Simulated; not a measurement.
# Ru4Lu4, PBE: a self-consistent calculation at fixed positions

Program: an electronic-structure code (development build), plane waves with its own PAW datasets. The cell is disordered. It was generated, and needn't be a real material.

## Input

Lengths are in Å, energies in eV and positions fractional. Keys for the starting density, mixing and convergence are left out.

```yaml
crystal:
  lattice:
    - [5.610562, -0.598426, 1.575245]
    - [0.278505, 4.864589, 0.489674]
    - [-0.255861, 1.328148, 6.211959]
  atoms:
    - { symbol: Ru, position: [0.325568, 0.583725, 0.679171] }
    - { symbol: Ru, position: [0.288931, 0.870265, 0.143221] }
    - { symbol: Ru, position: [0.121447, 0.052025, 0.78904] }
    - { symbol: Ru, position: [0.00358, 0.406482, 0.372721] }
    - { symbol: Lu, position: [0.654932, 0.143566, 0.770189] }
    - { symbol: Lu, position: [0.827703, 0.884258, 0.399546] }
    - { symbol: Lu, position: [0.430866, 0.230294, 0.369852] }
    - { symbol: Lu, position: [0.821016, 0.556191, 0.985768] }
kpoints:
  mp_grid: { grid: [3, 4, 3], shift: [0.5, 0.0, 0.5] }
magnetization:
  spin_polarized: false
scf:
  occupations: { method: fermi_dirac }
  lower_state_search: "off"
hamiltonian:
  pseudopotentials: { kind: paw }
  xc: pbe
basis:
  ecutwfc: 420
```

## Result

- Free energy: -82441.6345 eV per cell, -10305.2043 eV per atom (its zero depends on the PAW datasets)
- Energy extrapolated to zero smearing: -82441.4554 eV per cell
- Valence electrons: 164
- k-points at the start of the run: 19
- Spin: not polarised

Electrons near each atom are the smooth valence density's integral over a sphere (radii in Å: Ru 1.40, Lu 1.40). The spheres may overlap, only waves up to 11 Å⁻¹ are summed, and the values aren't ionic charges.

| Atom | Electrons |
|---|---|
| Ru 1 | 14.85 |
| Ru 2 | 15.02 |
| Ru 3 | 15.13 |
| Ru 4 | 15.29 |
| Lu 5 | 23.14 |
| Lu 6 | 23.09 |
| Lu 7 | 23.15 |
| Lu 8 | 22.99 |

Long-wave Fourier components of the smooth valence density, as the integral over the cell of the density times exp(-iG·r), in electrons:

| h k l | d, Å | Re | Im |
|---|---|---|---|
| 0 0 1 | 5.911 | -12.0 | -0.15 |
| 1 0 0 | 5.714 | 1.57 | 12.8 |
| 1 0 1 | 4.649 | 0.99 | 1.28 |
| 0 1 0 | 4.649 | 10.7 | -11.5 |
| 0 1 1 | 4.383 | -2.57 | 17.3 |
| 1 -1 0 | 3.771 | -6.73 | -21.8 |
| 1 0 -1 | 3.721 | 11.3 | 12.1 |
| 1 1 1 | 3.621 | 3.44 | -13.2 |
| 1 1 0 | 3.461 | -11.1 | 19.7 |
| 1 -1 -1 | 3.350 | -5.20 | -14.2 |
| 0 1 -1 | 3.199 | -18.6 | 10.4 |
| 1 -1 1 | 3.032 | -30.5 | -32.6 |
| 0 0 2 | 2.956 | -12.4 | 37.9 |
| 0 1 2 | 2.948 | -0.72 | 31.9 |

This state isn't known to be the ground state.
